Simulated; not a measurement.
# Pb4Ni6S4, r2SCAN: a self-consistent calculation at fixed positions

Program: an electronic-structure code (development build), plane waves with its own PAW datasets. The cell is a crystal's, with a point defect. It was generated, and needn't be a real material.

## Input

Lengths are in Å, energies in eV and positions fractional. Keys for the starting density, mixing and convergence are left out.

```yaml
crystal:
  lattice:
    - [-0.092368, -6.361982, -4.599891]
    - [-0.088578, 3.130719, -4.528788]
    - [5.377419, 0.002188, 0.110033]
  atoms:
    - { symbol: Pb, position: [0.995814, 0.991942, 0.058836] }
    - { symbol: Pb, position: [0.522052, 0.529343, 0.489371] }
    - { symbol: Pb, position: [0.990959, 0.537275, 0.485208] }
    - { symbol: Pb, position: [0.504913, 0.01324, 0.037384] }
    - { symbol: Ni, position: [0.013386, 0.985116, 0.514101], spin: 2.0 }
    - { symbol: Ni, position: [0.505544, 0.525718, 0.009853], spin: 2.0 }
    - { symbol: Ni, position: [0.256918, 0.718875, 0.79], spin: 2.0 }
    - { symbol: S, position: [0.731628, 0.248151, 0.232237] }
    - { symbol: Ni, position: [0.269153, 0.236782, 0.762111], spin: 2.0 }
    - { symbol: Ni, position: [0.798399, 0.739656, 0.240836], spin: 2.0 }
    - { symbol: S, position: [0.204823, 0.503243, 0.078732] }
    - { symbol: Ni, position: [0.709399, 0.02184, 0.639098], spin: 2.0 }
    - { symbol: S, position: [0.281382, 0.02618, 0.449888] }
    - { symbol: S, position: [0.814163, 0.505858, 0.911337] }
kpoints:
  mp_grid: { grid: [3, 3, 4], shift: [0.5, 0.5, 0.5] }
magnetization:
  spin_polarized: true
scf:
  occupations: { method: fermi_dirac }
hamiltonian:
  pseudopotentials: { kind: paw }
  xc: r2scan
basis:
  ecutwfc: 500
```

## Result

- Free energy: -86374.9590 eV per cell, -6169.6399 eV per atom (its zero depends on the PAW datasets)
- Energy extrapolated to zero smearing: -86374.8371 eV per cell
- Valence electrons: 188
- k-points at the start of the run: 18
- Spin: collinear, with every site's spin moment under 0.01 μB

Electrons near each atom are the smooth valence density's integral over a sphere (radii in Å: Pb 1.40, Ni 1.38, S 1.32). The spheres may overlap, only waves up to 11 Å⁻¹ are summed, and the values aren't ionic charges.

| Atom | Electrons |
|---|---|
| Pb 1 | 12.20 |
| Pb 2 | 12.07 |
| Pb 3 | 12.26 |
| Pb 4 | 12.21 |
| Ni 5 | 17.98 |
| Ni 6 | 17.74 |
| Ni 7 | 17.92 |
| S 8 | 5.57 |
| Ni 9 | 18.02 |
| Ni 10 | 18.25 |
| S 11 | 5.60 |
| Ni 12 | 17.34 |
| S 13 | 5.66 |
| S 14 | 5.48 |

Long-wave Fourier components of the smooth valence density, as its integral over the cell times exp(-iG·r), in electrons:

| h k l | d, Å | Re | Im |
|---|---|---|---|
| 1 0 0 | 7.847 | 0.02 | 0.92 |
| 0 1 0 | 5.502 | 9.27 | 17.3 |
| 0 0 1 | 5.374 | -1.13 | 14.6 |
| 1 1 0 | 4.549 | 13.3 | 16.9 |
| 1 0 -1 | 4.483 | -59.7 | -1.07 |
| 1 -1 0 | 4.462 | 33.4 | 0.94 |
| 1 0 1 | 4.386 | 7.22 | -18.0 |
| 2 0 0 | 3.924 | -0.90 | 2.39 |
| 0 1 -1 | 3.908 | -27.9 | -5.73 |
| 0 1 1 | 3.784 | -0.26 | 9.60 |
| 1 1 -1 | 3.543 | 9.60 | -14.1 |
| 1 -1 1 | 3.455 | -15.0 | -14.1 |
| 1 -1 -1 | 3.412 | 13.4 | 15.4 |
| 1 1 1 | 3.405 | -5.51 | 3.00 |

This state isn't known to be the ground state.
